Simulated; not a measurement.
# Rh2, PBE: a self-consistent calculation at fixed positions

Program: an electronic-structure code (development build), plane waves with its own PAW datasets. The system is an isolated atom, molecule or cluster in a periodic box.

## Input

Lengths are in Å, energies in eV and positions fractional. Keys for the starting density, mixing and convergence are left out.

```yaml
crystal:
  lattice:
    - [11.944452, 0.0, 0.0]
    - [0.0, 12.459055, 0.0]
    - [0.0, 0.0, 11.503999]
  atoms:
    - { symbol: Rh, position: [0.105047, 0.034206, 0.123763] }
    - { symbol: Rh, position: [0.229232, 0.268242, 0.0511] }
kpoints:
  mp_grid: { grid: [1, 1, 1], shift: [0.0, 0.0, 0.0] }
magnetization:
  spin_polarized: false
scf:
  occupations: { method: fermi_dirac }
  lower_state_search: "off"
hamiltonian:
  pseudopotentials: { kind: paw }
  xc: pbe
basis:
  ecutwfc: 420
```

## Result

- Free energy: -12794.8141 eV per cell, -6397.4071 eV per atom (its zero depends on the PAW datasets)
- Energy extrapolated to zero smearing: -12794.4268 eV per cell
- Valence electrons: 34
- k-points at the start of the run: 1
- Spin: not polarised

Electrons near each atom are the smooth valence density's integral over a sphere (radii in Å: Rh 1.40). The spheres may overlap, only waves up to 11 Å⁻¹ are summed, and the values aren't ionic charges.

| Atom | Electrons |
|---|---|
| Rh 1 | 15.69 |
| Rh 2 | 15.69 |

Long-wave Fourier components of the smooth valence density, as its integral over the cell times exp(-iG·r), in electrons:

| h k l | d, Å | Re | Im |
|---|---|---|---|
| 0 1 0 | 12.459 | 14.3 | -19.9 |
| 1 0 0 | 11.944 | 15.1 | -26.4 |
| 0 0 1 | 11.504 | 27.3 | -16.7 |
| 1 1 0 | 8.622 | -5.78 | -12.6 |
| 1 -1 0 | 8.622 | 29.9 | -3.00 |
| 0 1 1 | 8.452 | 1.98 | -27.8 |
| 0 1 -1 | 8.452 | 16.8 | -7.13 |
| 1 0 1 | 8.286 | -0.90 | -31.3 |
| 1 0 -1 | 8.286 | 22.7 | -12.4 |
| 1 1 1 | 6.899 | -16.0 | -10.8 |
| 1 1 -1 | 6.899 | 0.81 | -6.77 |
| 1 -1 1 | 6.899 | 20.7 | -15.7 |
| 1 -1 -1 | 6.899 | 27.6 | 13.3 |
| 0 2 0 | 6.229 | -1.04 | -3.03 |

This state isn't known to be the ground state.
